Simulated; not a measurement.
# Pb4Sr, PBE: a self-consistent calculation at fixed positions

Program: an electronic-structure code (development build), plane waves with its own PAW datasets. The cell is a known structure type with other elements put in, at an estimated volume. It was generated, and needn't be a real material.

## Input

Lengths are in Å, energies in eV and positions fractional. Keys for the starting density, mixing and convergence are left out.

```yaml
crystal:
  lattice:
    - [0.0, 5.092399, 0.0]
    - [5.092399, 0.0, 0.0]
    - [2.546199, 2.546199, -6.036056]
  atoms:
    - { symbol: Pb, position: [0.75, 0.25, 0.5] }
    - { symbol: Pb, position: [0.25, 0.75, 0.5] }
    - { symbol: Pb, position: [0.377, 0.377, 0.246] }
    - { symbol: Pb, position: [0.623, 0.623, 0.754] }
    - { symbol: Sr, position: [0.0, 0.0, 0.0] }
kpoints:
  mp_grid: { grid: [4, 4, 3], shift: [0.5, 0.5, 0.5] }
magnetization:
  spin_polarized: false
scf:
  occupations: { method: fermi_dirac, width: 0.0482 }
  lower_state_search: "off"
hamiltonian:
  pseudopotentials: { kind: paw }
  xc: pbe
basis:
  ecutwfc: 420
```

## Result

- Free energy: -51169.6265 eV per cell, -10233.9253 eV per atom (its zero depends on the PAW datasets)
- Energy extrapolated to zero smearing: -51169.6187 eV per cell
- Valence electrons: 66
- k-points at the start of the run: 16
- Spin: not polarised

Electrons near each atom are the smooth valence density's integral over a sphere (radii in Å: Pb 1.40, Sr 1.40). The spheres may overlap, only waves up to 11 Å⁻¹ are summed, and the values aren't ionic charges.

| Atom | Electrons |
|---|---|
| Pb 1 | 12.14 |
| Pb 2 | 12.14 |
| Pb 3 | 12.18 |
| Pb 4 | 12.18 |
| Sr 5 | 7.95 |

Long-wave Fourier components of the smooth valence density, as its integral over the cell times exp(-iG·r), in electrons:

| h k l | d, Å | Re | Im |
|---|---|---|---|
| 0 0 1 | 6.036 | -15.1 | 0.00 |
| 1 0 0 | 4.692 | -8.37 | 0.00 |
| 0 1 0 | 4.692 | -8.37 | 0.00 |
| 0 1 1 | 4.692 | -8.36 | 0.00 |
| 1 0 1 | 4.692 | -8.36 | 0.00 |
| 1 1 1 | 3.601 | 5.49 | 0.00 |
| 1 -1 0 | 3.601 | 5.52 | 0.00 |
| 1 0 -1 | 3.157 | 15.5 | 0.00 |
| 0 1 2 | 3.157 | 15.5 | 0.00 |
| 0 1 -1 | 3.157 | 15.5 | 0.00 |
| 1 0 2 | 3.157 | 15.5 | 0.00 |
| 1 1 0 | 3.092 | 20.5 | 0.00 |
| 1 1 2 | 3.092 | 20.5 | 0.00 |
| 1 -1 -1 | 3.092 | 20.5 | 0.00 |

This state isn't known to be the ground state.
